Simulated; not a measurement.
# CuO6TeBa2, r2SCAN: a self-consistent calculation at fixed positions

Program: an electronic-structure code (development build), plane waves with its own PAW datasets. The cell matches entry 1521262 of the Crystallography Open Database, at 1.022 times its volume per atom.

## Input

Lengths are in Å, energies in eV and positions fractional. Keys for the starting density, mixing and convergence are left out.

```yaml
crystal:
  lattice:
    - [-2.81530663, 2.81530663, 4.35246214]
    - [2.81530663, -2.81530663, 4.35246214]
    - [2.81530663, 2.81530663, -4.35246214]
  atoms:
    - { symbol: Cu, position: [0.0, 0.0, 0.0] }
    - { symbol: O, position: [0.244, 0.263, 0.507] }
    - { symbol: O, position: [0.263, 0.756, 0.019] }
    - { symbol: O, position: [0.756, 0.737, 0.493] }
    - { symbol: O, position: [0.737, 0.244, 0.981] }
    - { symbol: Te, position: [0.5, 0.5, 0.0] }
    - { symbol: O, position: [0.281, 0.281, 0.0] }
    - { symbol: O, position: [0.719, 0.719, 0.0] }
    - { symbol: Ba, position: [0.75, 0.25, 0.5] }
    - { symbol: Ba, position: [0.25, 0.75, 0.5] }
kpoints:
  mp_grid: { grid: [4, 4, 5], shift: [0.0, 0.0, 0.5] }
magnetization:
  spin_polarized: false
scf:
  occupations: { method: fermi_dirac, width: 0.096 }
  lower_state_search: "off"
hamiltonian:
  pseudopotentials: { kind: paw }
  xc: r2scan
basis:
  ecutwfc: 500
```

## Result

- Free energy: -28970.6029 eV per cell, -2897.0603 eV per atom (its zero depends on the PAW datasets)
- Energy extrapolated to zero smearing: -28970.5602 eV per cell
- Valence electrons: 91
- k-points at the start of the run: 42
- Spin: not polarised

Electrons near each atom are the smooth valence density's integral over a sphere (radii in Å: Cu 1.40, O 0.95, Te 1.40, Ba 1.40). The spheres may overlap, only waves up to 11 Å⁻¹ are summed, and the values aren't ionic charges.

| Atom | Electrons |
|---|---|
| Cu 1 | 18.59 |
| O 2 | 5.74 |
| O 3 | 5.74 |
| O 4 | 5.74 |
| O 5 | 5.74 |
| Te 6 | 15.20 |
| O 7 | 5.76 |
| O 8 | 5.76 |
| Ba 9 | 7.38 |
| Ba 10 | 7.38 |

Long-wave Fourier components of the smooth valence density, as its integral over the cell times exp(-iG·r), in electrons:

| h k l | d, Å | Re | Im |
|---|---|---|---|
| 0 1 0 | 4.728 | 1.94 | 0.00 |
| 0 1 -1 | 4.728 | 1.94 | 0.00 |
| 1 0 0 | 4.728 | 1.94 | 0.00 |
| 1 0 -1 | 4.728 | 1.94 | 0.00 |
| 1 1 -1 | 4.353 | 28.0 | 0.00 |
| 0 0 1 | 3.981 | 27.0 | 0.00 |
| 1 -1 0 | 3.981 | 27.0 | 0.00 |
| 0 2 -1 | 2.938 | 21.4 | 0.00 |
| 1 1 0 | 2.938 | 21.4 | 0.00 |
| 1 1 -2 | 2.938 | 21.4 | 0.00 |
| 2 0 -1 | 2.938 | 21.4 | 0.00 |
| 1 -1 1 | 2.815 | 20.2 | 0.00 |
| 1 -1 -1 | 2.815 | 20.2 | 0.00 |
| 1 2 -2 | 2.579 | 9.58 | 0.00 |

This state isn't known to be the ground state.
